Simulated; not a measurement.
# Cs4C8O2Te2, a composed functional: a self-consistent calculation at fixed positions

Program: an electronic-structure code (development build), plane waves with its own PAW datasets. The cell is a known structure type with other elements put in, then strained and with its atoms displaced. It was generated, and needn't be a real material.

## Input

Lengths are in Å, energies in eV and positions fractional. Keys for the starting density, mixing and convergence are left out.

```yaml
crystal:
  lattice:
    - [6.426741, -0.062838, -0.006048]
    - [3.282076, -7.045464, -0.070925]
    - [0.006478, -0.066516, -6.833042]
  atoms:
    - { symbol: Cs, position: [0.564334, 0.869238, 0.746066] }
    - { symbol: Cs, position: [0.442727, 0.11934, 0.245688] }
    - { symbol: C, position: [0.110744, 0.215282, 0.950904] }
    - { symbol: C, position: [0.88941, 0.775643, 0.454783] }
    - { symbol: C, position: [0.338102, 0.793707, 0.053365] }
    - { symbol: C, position: [0.659665, 0.216603, 0.551967] }
    - { symbol: C, position: [0.882456, 0.783915, 0.056827] }
    - { symbol: C, position: [0.121219, 0.216477, 0.546671] }
    - { symbol: C, position: [0.668944, 0.219194, 0.952292] }
    - { symbol: C, position: [0.328366, 0.783572, 0.449322] }
    - { symbol: Cs, position: [0.235451, 0.513582, 0.750359] }
    - { symbol: Cs, position: [0.75228, 0.478952, 0.246179] }
    - { symbol: O, position: [0.777358, 0.453983, 0.75102] }
    - { symbol: O, position: [0.229244, 0.54471, 0.25625] }
    - { symbol: Te, position: [0.886086, 0.212844, 0.752975] }
    - { symbol: Te, position: [0.103969, 0.789366, 0.250037] }
kpoints:
  mp_grid: { grid: [3, 3, 3], shift: [0.0, 0.5, 0.0] }
magnetization:
  spin_polarized: false
scf:
  occupations: { method: fermi_dirac, width: 0.0204 }
  lower_state_search: "off"
hamiltonian:
  pseudopotentials: { kind: paw }
  xc: { exchange: r2scan, correlation: pbe }
basis:
  ecutwfc: 500
```

## Result

- Free energy: -39834.5038 eV per cell, -2489.6565 eV per atom (its zero depends on the PAW datasets)
- Energy extrapolated to zero smearing: -39834.4979 eV per cell
- Valence electrons: 112
- k-points at the start of the run: 14
- Spin: not polarised

Electrons near each atom are the smooth valence density's integral over a sphere (radii in Å: Cs 1.40, C 1.06, O 0.95, Te 1.40). The spheres may overlap, only waves up to 11 Å⁻¹ are summed, and the values aren't ionic charges.

| Atom | Electrons |
|---|---|
| Cs 1 | 6.76 |
| Cs 2 | 6.76 |
| C 3 | 3.40 |
| C 4 | 3.40 |
| C 5 | 3.38 |
| C 6 | 3.41 |
| C 7 | 3.44 |
| C 8 | 3.32 |
| C 9 | 3.48 |
| C 10 | 3.42 |
| Cs 11 | 6.73 |
| Cs 12 | 6.73 |
| O 13 | 5.88 |
| O 14 | 5.84 |
| Te 15 | 15.69 |
| Te 16 | 15.64 |

Long-wave Fourier components of the smooth valence density, as its integral over the cell times exp(-iG·r), in electrons:

| h k l | d, Å | Re | Im |
|---|---|---|---|
| 0 1 0 | 7.012 | -2.41 | -0.09 |
| 0 0 1 | 6.832 | 0.20 | -0.23 |
| 1 1 0 | 5.886 | 14.7 | 0.22 |
| 1 0 0 | 5.799 | 14.2 | 0.81 |
| 0 1 1 | 4.941 | 26.4 | -1.28 |
| 0 1 -1 | 4.847 | -25.4 | -0.16 |
| 1 1 1 | 4.480 | 19.6 | -1.28 |
| 1 1 -1 | 4.438 | -19.0 | -0.57 |
| 1 0 -1 | 4.436 | 20.1 | 0.69 |
| 1 0 1 | 4.407 | -19.9 | 0.99 |
| 1 2 0 | 3.816 | -18.8 | -0.97 |
| 1 -1 0 | 3.745 | -20.0 | -0.58 |
| 0 2 0 | 3.506 | -21.6 | 0.81 |
| 0 0 2 | 3.416 | -28.1 | -0.20 |

This state isn't known to be the ground state.
